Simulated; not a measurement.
# Ho4Ge8Ir4, a composed functional +U: a self-consistent calculation at fixed positions

Program: an electronic-structure code (development build), plane waves with its own PAW datasets. The cell is strained, with displaced atoms. It was generated, and needn't be a real material.

## Input

Lengths are in Å, energies in eV and positions fractional. Keys for the starting density, mixing and convergence are left out.

```yaml
crystal:
  lattice:
    - [0.016011, 0.038479, 8.621114]
    - [4.142483, -0.0072, 0.007704]
    - [2.049678, 7.688465, -4.271839]
  atoms:
    - { symbol: Ho, position: [0.265277, 0.992572, 0.999446] }
    - { symbol: Ho, position: [0.749826, 0.932794, 0.989643] }
    - { symbol: Ge, position: [0.08253, 0.488537, 0.150706] }
    - { symbol: Ge, position: [0.917713, 0.584955, 0.815309] }
    - { symbol: Ge, position: [0.59591, 0.452004, 0.14296] }
    - { symbol: Ge, position: [0.42557, 0.621659, 0.816276] }
    - { symbol: Ho, position: [0.70239, 0.826577, 0.437355] }
    - { symbol: Ho, position: [0.271085, 0.263312, 0.539626] }
    - { symbol: Ge, position: [0.627388, 0.243312, 0.593406] }
    - { symbol: Ge, position: [0.065441, 0.802519, 0.406242] }
    - { symbol: Ge, position: [0.369452, 0.779529, 0.418312] }
    - { symbol: Ge, position: [0.93667, 0.243213, 0.590324] }
    - { symbol: Ir, position: [0.422683, 0.335544, 0.33824] }
    - { symbol: Ir, position: [0.07043, 0.651475, 0.688951] }
    - { symbol: Ir, position: [0.637748, 0.661167, 0.72579] }
    - { symbol: Ir, position: [0.945546, 0.36314, 0.286276] }
kpoints:
  mp_grid: { grid: [3, 5, 3], shift: [0.5, 0.0, 0.0] }
magnetization:
  spin_polarized: false
scf:
  occupations: { method: fermi_dirac }
hamiltonian:
  pseudopotentials: { kind: paw }
  xc: { exchange: rpw86, correlation: none }
  hubbard:
    projectors: all-electron-ortho-atomic
    sites:
      - { species: Ho, l: f, u_eff: 7.07 }
      - { species: Ir, l: d, u_eff: 2.32 }
basis:
  ecutwfc: 420
```

## Result

- Free energy: -126884.5662 eV per cell, -7930.2854 eV per atom (its zero depends on the PAW datasets)
- Energy extrapolated to zero smearing: -126884.3575 eV per cell
- Valence electrons: 264
- k-points at the start of the run: 23
- Spin: not polarised

Electrons near each atom are the smooth valence density's integral over a sphere (radii in Å: Ho 1.40, Ge 1.40, Ir 1.40). The spheres may overlap, only waves up to 11 Å⁻¹ are summed, and the values aren't ionic charges.

| Atom | Electrons |
|---|---|
| Ho 1 | 18.78 |
| Ho 2 | 19.00 |
| Ge 3 | 13.81 |
| Ge 4 | 14.16 |
| Ge 5 | 13.13 |
| Ge 6 | 13.35 |
| Ho 7 | 19.23 |
| Ho 8 | 19.46 |
| Ge 9 | 14.32 |
| Ge 10 | 13.84 |
| Ge 11 | 13.92 |
| Ge 12 | 13.78 |
| Ir 13 | 16.82 |
| Ir 14 | 16.82 |
| Ir 15 | 16.85 |
| Ir 16 | 16.80 |

Eigenvalues of the Hubbard occupation matrices (for one spin):

- Ho 1 4f: 0.00 0.19 1.00 1.00 1.00 1.00 1.00
- Ho 2 4f: 0.01 0.15 1.00 1.00 1.00 1.00 1.00
- Ho 7 4f: 0.01 0.13 1.00 1.00 1.00 1.00 1.00
- Ho 8 4f: 0.02 0.10 1.00 1.00 1.00 1.00 1.00
- Ir 13 5d: 0.74 0.81 0.83 0.85 0.87
- Ir 14 5d: 0.74 0.81 0.84 0.85 0.86
- Ir 15 5d: 0.75 0.81 0.83 0.84 0.87
- Ir 16 5d: 0.74 0.81 0.82 0.86 0.87

Long-wave Fourier components of the smooth valence density, as its integral over the cell times exp(-iG·r), in electrons:

| h k l | d, Å | Re | Im |
|---|---|---|---|
| 0 0 1 | 7.711 | -35.8 | 3.76 |
| 1 0 0 | 7.554 | 1.02 | 3.70 |
| 1 0 -1 | 7.496 | 12.5 | 6.37 |
| 1 0 1 | 4.433 | -9.43 | 5.78 |
| 1 0 -2 | 4.398 | -18.3 | 1.76 |
| 2 0 -1 | 4.310 | -18.2 | 7.08 |
| 0 1 0 | 4.004 | -25.0 | 14.6 |
| 0 1 1 | 3.997 | -13.7 | 11.9 |
| 0 0 2 | 3.856 | 16.9 | 4.41 |
| 2 0 0 | 3.777 | -1.08 | -7.14 |
| 2 0 -2 | 3.748 | -21.7 | 0.93 |
| 1 1 0 | 3.739 | -20.9 | 1.81 |
| 1 -1 -1 | 3.728 | -5.56 | -9.03 |
| 1 -1 0 | 3.366 | 5.12 | 0.78 |

This state isn't known to be the ground state.
